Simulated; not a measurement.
# Rh4La2, a composed functional: a self-consistent calculation at fixed positions

Program: an electronic-structure code (development build), plane waves with its own PAW datasets. The cell is a known structure type with other elements put in, at an estimated volume. It was generated, and needn't be a real material.

## Input

Lengths are in Å, energies in eV and positions fractional. Keys for the starting density, mixing and convergence are left out.

```yaml
crystal:
  lattice:
    - [0.0, 3.796289, 3.796289]
    - [3.796289, 0.0, 3.796289]
    - [3.796289, 3.796289, 0.0]
  atoms:
    - { symbol: Rh, position: [0.625, 0.625, 0.625] }
    - { symbol: Rh, position: [0.125, 0.625, 0.625] }
    - { symbol: Rh, position: [0.625, 0.625, 0.125] }
    - { symbol: Rh, position: [0.625, 0.125, 0.625] }
    - { symbol: La, position: [0.0, 0.0, 0.0] }
    - { symbol: La, position: [0.25, 0.25, 0.25] }
kpoints:
  mp_grid: { grid: [4, 4, 4], shift: [0.0, 0.0, 0.0] }
magnetization:
  spin_polarized: false
scf:
  occupations: { method: fermi_dirac }
  lower_state_search: "off"
hamiltonian:
  pseudopotentials: { kind: paw }
  xc:
    exchange: { pbe: { weight: 1.0, kappa: 1.008, mu: 0.1511 } }
    correlation: lda
basis:
  ecutwfc: 420
```

## Result

- Free energy: -38110.7045 eV per cell, -6351.7841 eV per atom (its zero depends on the PAW datasets)
- Energy extrapolated to zero smearing: -38110.6341 eV per cell
- Valence electrons: 90
- k-points at the start of the run: 8
- Spin: not polarised

Electrons near each atom are the smooth valence density's integral over a sphere (radii in Å: Rh 1.40, La 1.40). The spheres may overlap, only waves up to 11 Å⁻¹ are summed, and the values aren't ionic charges.

| Atom | Electrons |
|---|---|
| Rh 1 | 16.44 |
| Rh 2 | 16.44 |
| Rh 3 | 16.44 |
| Rh 4 | 16.44 |
| La 5 | 8.43 |
| La 6 | 8.43 |

Long-wave Fourier components of the smooth valence density, as its integral over the cell times exp(-iG·r), in electrons:

| h k l | d, Å | Re | Im |
|---|---|---|---|
| 0 0 1 | 4.384 | -12.6 | 12.6 |
| 0 1 0 | 4.384 | -12.6 | 12.6 |
| 1 0 0 | 4.384 | -12.6 | 12.6 |
| 1 1 1 | 4.384 | -12.6 | -12.6 |
| 0 1 -1 | 2.684 | 6.39 | 0.00 |
| 1 0 -1 | 2.684 | 6.39 | 0.00 |
| 1 1 2 | 2.684 | 6.39 | 0.00 |
| 1 2 1 | 2.684 | 6.39 | 0.00 |
| 1 -1 0 | 2.684 | 6.39 | 0.00 |
| 2 1 1 | 2.684 | 6.39 | 0.00 |
| 1 1 -1 | 2.289 | 13.7 | -13.7 |
| 1 2 0 | 2.289 | 13.7 | 13.7 |
| 2 1 0 | 2.289 | 13.7 | 13.7 |
| 2 2 1 | 2.289 | 13.7 | -13.7 |

This state isn't known to be the ground state.
